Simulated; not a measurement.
# OF2, PBE: a self-consistent calculation at fixed positions

Program: an electronic-structure code (development build), plane waves with its own PAW datasets. The system is an isolated atom, molecule or cluster in a periodic box.

## Input

Lengths are in Å, energies in eV and positions fractional. Keys for the starting density, mixing and convergence are left out.

```yaml
crystal:
  lattice:
    - [10.582009, 0.0, 0.0]
    - [0.0, 10.582009, 0.0]
    - [0.0, 0.0, 10.582009]
  atoms:
    - { symbol: O, position: [0.5, 0.5, 0.5] }
    - { symbol: F, position: [0.5, 0.5, 0.6102485] }
    - { symbol: F, position: [0.5, 0.5, 0.3897515] }
kpoints:
  mp_grid: { grid: [1, 1, 1], shift: [0.0, 0.0, 0.0] }
magnetization:
  spin_polarized: false
scf:
  occupations: { method: fermi_dirac }
  lower_state_search: "off"
hamiltonian:
  pseudopotentials: { kind: paw }
  xc: pbe
basis:
  ecutwfc: 420
```

## Result

- Free energy: -2166.1687 eV per cell, -722.0562 eV per atom (its zero depends on the PAW datasets)
- Energy extrapolated to zero smearing: -2166.0950 eV per cell
- Valence electrons: 20
- k-points at the start of the run: 1
- Spin: not polarised

Electrons near each atom are the smooth valence density's integral over a sphere (radii in Å: O 0.95, F 0.96). The spheres may overlap, only waves up to 11 Å⁻¹ are summed, and the values aren't ionic charges.

| Atom | Electrons |
|---|---|
| O 1 | 7.13 |
| F 2 | 7.22 |
| F 3 | 7.22 |

Long-wave Fourier components of the smooth valence density, as its integral over the cell times exp(-iG·r), in electrons:

| h k l | d, Å | Re | Im |
|---|---|---|---|
| 0 0 1 | 10.582 | -16.3 | 0.00 |
| 0 1 0 | 10.582 | -19.5 | 0.00 |
| 1 0 0 | 10.582 | -19.5 | 0.00 |
| 0 1 1 | 7.483 | 15.9 | 0.00 |
| 0 1 -1 | 7.483 | 15.9 | 0.00 |
| 1 0 1 | 7.483 | 15.9 | 0.00 |
| 1 0 -1 | 7.483 | 15.9 | 0.00 |
| 1 1 0 | 7.483 | 19.0 | 0.00 |
| 1 -1 0 | 7.483 | 19.0 | 0.00 |
| 1 1 1 | 6.109 | -15.5 | 0.00 |
| 1 1 -1 | 6.109 | -15.5 | 0.00 |
| 1 -1 1 | 6.109 | -15.5 | 0.00 |
| 1 -1 -1 | 6.109 | -15.5 | 0.00 |
| 0 0 2 | 5.291 | 7.63 | 0.00 |

This state isn't known to be the ground state.
